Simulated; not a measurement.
# Zr2Pd, r2SCAN: a self-consistent calculation at fixed positions

Program: an electronic-structure code (development build), plane waves with its own PAW datasets. The cell is a known structure type with other elements put in, at an estimated volume. It was generated, and needn't be a real material.

## Input

Lengths are in Å, energies in eV and positions fractional. Keys for the starting density, mixing and convergence are left out.

```yaml
crystal:
  lattice:
    - [0.0, 3.139584, 0.0]
    - [3.139584, 0.0, 0.0]
    - [1.569792, 1.569792, -5.517301]
  atoms:
    - { symbol: Zr, position: [0.34, 0.34, 0.32] }
    - { symbol: Zr, position: [0.66, 0.66, 0.68] }
    - { symbol: Pd, position: [0.0, 0.0, 0.0] }
kpoints:
  mp_grid: { grid: [6, 6, 3], shift: [0.0, 0.0, 0.5] }
magnetization:
  spin_polarized: false
scf:
  occupations: { method: fermi_dirac }
  lower_state_search: "off"
hamiltonian:
  pseudopotentials: { kind: paw }
  xc: r2scan
basis:
  ecutwfc: 500
```

## Result

- Free energy: -15376.9856 eV per cell, -5125.6619 eV per atom (its zero depends on the PAW datasets)
- Energy extrapolated to zero smearing: -15376.9484 eV per cell
- Valence electrons: 42
- k-points at the start of the run: 34
- Spin: not polarised

Electrons near each atom are the smooth valence density's integral over a sphere (radii in Å: Zr 1.40, Pd 1.40). The spheres may overlap, only waves up to 11 Å⁻¹ are summed, and the values aren't ionic charges.

| Atom | Electrons |
|---|---|
| Zr 1 | 10.22 |
| Zr 2 | 10.22 |
| Pd 3 | 17.55 |

Long-wave Fourier components of the smooth valence density, as its integral over the cell times exp(-iG·r), in electrons:

| h k l | d, Å | Re | Im |
|---|---|---|---|
| 0 0 1 | 5.517 | 7.54 | 0.00 |
| 0 1 0 | 3.020 | 5.38 | 0.00 |
| 0 1 1 | 3.020 | 5.38 | 0.00 |
| 1 0 0 | 3.020 | 5.38 | 0.00 |
| 1 0 1 | 3.020 | 5.38 | 0.00 |
| 0 0 2 | 2.759 | 4.19 | 0.00 |
| 0 1 2 | 2.388 | 17.9 | 0.00 |
| 0 1 -1 | 2.388 | 17.9 | 0.00 |
| 1 0 2 | 2.388 | 17.9 | 0.00 |
| 1 0 -1 | 2.388 | 17.9 | 0.00 |
| 1 1 1 | 2.220 | 16.2 | 0.00 |
| 1 -1 0 | 2.220 | 16.2 | 0.00 |
| 1 1 0 | 2.059 | 4.91 | 0.00 |
| 1 1 2 | 2.059 | 4.91 | 0.00 |

This state isn't known to be the ground state.
